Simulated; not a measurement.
# LuMn6Ge6, r2SCAN: a self-consistent calculation at fixed positions

Program: an electronic-structure code (development build), plane waves with its own PAW datasets. The cell is a slab in vacuum. It was generated, and needn't be a real material.

## Input

Lengths are in Å, energies in eV and positions fractional. Keys for the starting density, mixing and convergence are left out.

```yaml
crystal:
  lattice:
    - [8.42921, 0.0, 0.0]
    - [0.103892, -5.210701, 0.0]
    - [0.0, 0.0, 17.20154]
  atoms:
    - { symbol: Lu, position: [0.011062, 0.306687, 0.15906] }
    - { symbol: Mn, position: [0.755268, 0.538137, 0.019953], spin: 4.5 }
    - { symbol: Mn, position: [0.746053, 0.80345, 0.152469], spin: 4.5 }
    - { symbol: Mn, position: [0.75807, 0.038327, 0.025964], spin: 4.5 }
    - { symbol: Mn, position: [0.246516, 0.016465, 0.020906], spin: 4.5 }
    - { symbol: Mn, position: [0.24931, 0.811444, 0.149757], spin: 4.5 }
    - { symbol: Mn, position: [0.25387, 0.518513, 0.020569], spin: 4.5 }
    - { symbol: Ge, position: [0.516593, 0.758643, 0.247049] }
    - { symbol: Ge, position: [0.507626, 0.777684, 0.060928] }
    - { symbol: Ge, position: [0.016459, 0.76195, 0.242027] }
    - { symbol: Ge, position: [0.013285, 0.799389, 0.072502] }
    - { symbol: Ge, position: [0.678596, 0.266649, 0.158564] }
    - { symbol: Ge, position: [0.345892, 0.270533, 0.151258] }
kpoints:
  mp_grid: { grid: [2, 4, 1], shift: [0.0, 0.5, 0.0] }
magnetization:
  spin_polarized: true
scf:
  occupations: { method: fermi_dirac }
hamiltonian:
  pseudopotentials: { kind: paw }
  xc: r2scan
basis:
  ecutwfc: 500
```

## Result

- Free energy: -63978.7131 eV per cell, -4921.4395 eV per atom (its zero depends on the PAW datasets)
- Energy extrapolated to zero smearing: -63978.5533 eV per cell
- Valence electrons: 199
- k-points at the start of the run: 4
- Spin: collinear
- Total spin moment of the cell: about 6.8 μB

Electrons near each atom are the smooth valence density's integral over a sphere (radii in Å: Lu 1.40, Mn 1.40, Ge 1.40). The spheres may overlap, only waves up to 11 Å⁻¹ are summed, and the values aren't ionic charges. The spin moments are the program's own, from other spheres that don't overlap.

| Atom | Electrons | Spin moment, μB |
|---|---|---|
| Lu 1 | 22.84 | -0.01 |
| Mn 2 | 14.11 | 3.93 |
| Mn 3 | 14.46 | 3.39 |
| Mn 4 | 14.23 | -3.83 |
| Mn 5 | 14.27 | -3.72 |
| Mn 6 | 14.49 | 3.35 |
| Mn 7 | 14.13 | 4.00 |
| Ge 8 | 12.54 | -0.18 |
| Ge 9 | 13.06 | -0.01 |
| Ge 10 | 12.82 | -0.09 |
| Ge 11 | 13.28 | 0.01 |
| Ge 12 | 12.89 | -0.02 |
| Ge 13 | 12.85 | -0.05 |

Long-wave Fourier components of the smooth valence density, as its integral over the cell times exp(-iG·r), in electrons:

| h k l | d, Å | Re | Im |
|---|---|---|---|
| 0 0 1 | 17.201 | 131 | -115 |
| 0 0 2 | 8.601 | 17.2 | -110 |
| 1 0 0 | 8.428 | 11.1 | -1.10 |
| 1 0 1 | 7.568 | 6.10 | -11.0 |
| 1 0 -1 | 7.568 | 6.02 | 8.10 |
| 1 0 2 | 6.019 | -5.79 | -12.1 |
| 1 0 -2 | 6.019 | -4.15 | 9.07 |
| 0 0 3 | 5.734 | -17.8 | -36.6 |
| 0 1 0 | 5.211 | 6.28 | 28.0 |
| 0 1 1 | 4.987 | 21.4 | 8.81 |
| 0 1 -1 | 4.987 | -11.5 | 15.4 |
| 1 0 3 | 4.741 | -13.2 | -1.79 |
| 1 0 -3 | 4.741 | -10.1 | 1.23 |
| 1 1 0 | 4.472 | -3.38 | -8.58 |

This state isn't known to be the ground state.
